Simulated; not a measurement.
# Fe2Si2Er, a composed functional: a self-consistent calculation at fixed positions

Program: an electronic-structure code (development build), plane waves with its own PAW datasets. The cell is a known structure type with other elements put in, at an estimated volume. It was generated, and needn't be a real material.

## Input

Lengths are in Å, energies in eV and positions fractional. Keys for the starting density, mixing and convergence are left out.

```yaml
crystal:
  lattice:
    - [0.0, 3.89776208, 0.0]
    - [3.89776208, 0.0, 0.0]
    - [1.94888155, 1.94888155, -5.16314712]
  atoms:
    - { symbol: Fe, position: [0.75, 0.25, 0.5] }
    - { symbol: Fe, position: [0.25, 0.75, 0.5] }
    - { symbol: Si, position: [0.375, 0.375, 0.25] }
    - { symbol: Si, position: [0.625, 0.625, 0.75] }
    - { symbol: Er, position: [0.0, 0.0, 0.0] }
kpoints:
  mp_grid: { grid: [5, 5, 4], shift: [0.5, 0.5, 0.5] }
magnetization:
  spin_polarized: false
scf:
  occupations: { method: fermi_dirac }
  lower_state_search: "off"
hamiltonian:
  pseudopotentials: { kind: paw }
  xc: { exchange: b88, correlation: pbe }
basis:
  ecutwfc: 420
```

## Result

- Free energy: -22373.9027 eV per cell, -4474.7805 eV per atom (its zero depends on the PAW datasets)
- Energy extrapolated to zero smearing: -22373.5467 eV per cell
- Valence electrons: 62
- k-points at the start of the run: 30
- Spin: not polarised

Electrons near each atom are the smooth valence density's integral over a sphere (radii in Å: Fe 1.40, Si 1.40, Er 1.40). The spheres may overlap, only waves up to 11 Å⁻¹ are summed, and the values aren't ionic charges.

| Atom | Electrons |
|---|---|
| Fe 1 | 16.02 |
| Fe 2 | 16.02 |
| Si 3 | 3.75 |
| Si 4 | 3.75 |
| Er 5 | 20.02 |

Long-wave Fourier components of the smooth valence density, as its integral over the cell times exp(-iG·r), in electrons:

| h k l | d, Å | Re | Im |
|---|---|---|---|
| 0 0 1 | 5.163 | -9.75 | 0.00 |
| 0 1 0 | 3.647 | 13.9 | 0.00 |
| 0 1 1 | 3.647 | 13.9 | 0.00 |
| 1 0 0 | 3.647 | 13.9 | 0.00 |
| 1 0 1 | 3.647 | 13.9 | 0.00 |
| 1 -1 0 | 2.756 | -6.39 | 0.00 |
| 1 1 1 | 2.756 | -6.39 | 0.00 |
| 0 0 2 | 2.582 | 32.4 | 0.00 |
| 0 1 2 | 2.580 | 14.0 | 0.00 |
| 0 1 -1 | 2.580 | 14.0 | 0.00 |
| 1 0 2 | 2.580 | 14.0 | 0.00 |
| 1 0 -1 | 2.580 | 14.0 | 0.00 |
| 1 -1 1 | 2.431 | 32.3 | 0.00 |
| 1 1 0 | 2.431 | 32.3 | 0.00 |

This state isn't known to be the ground state.
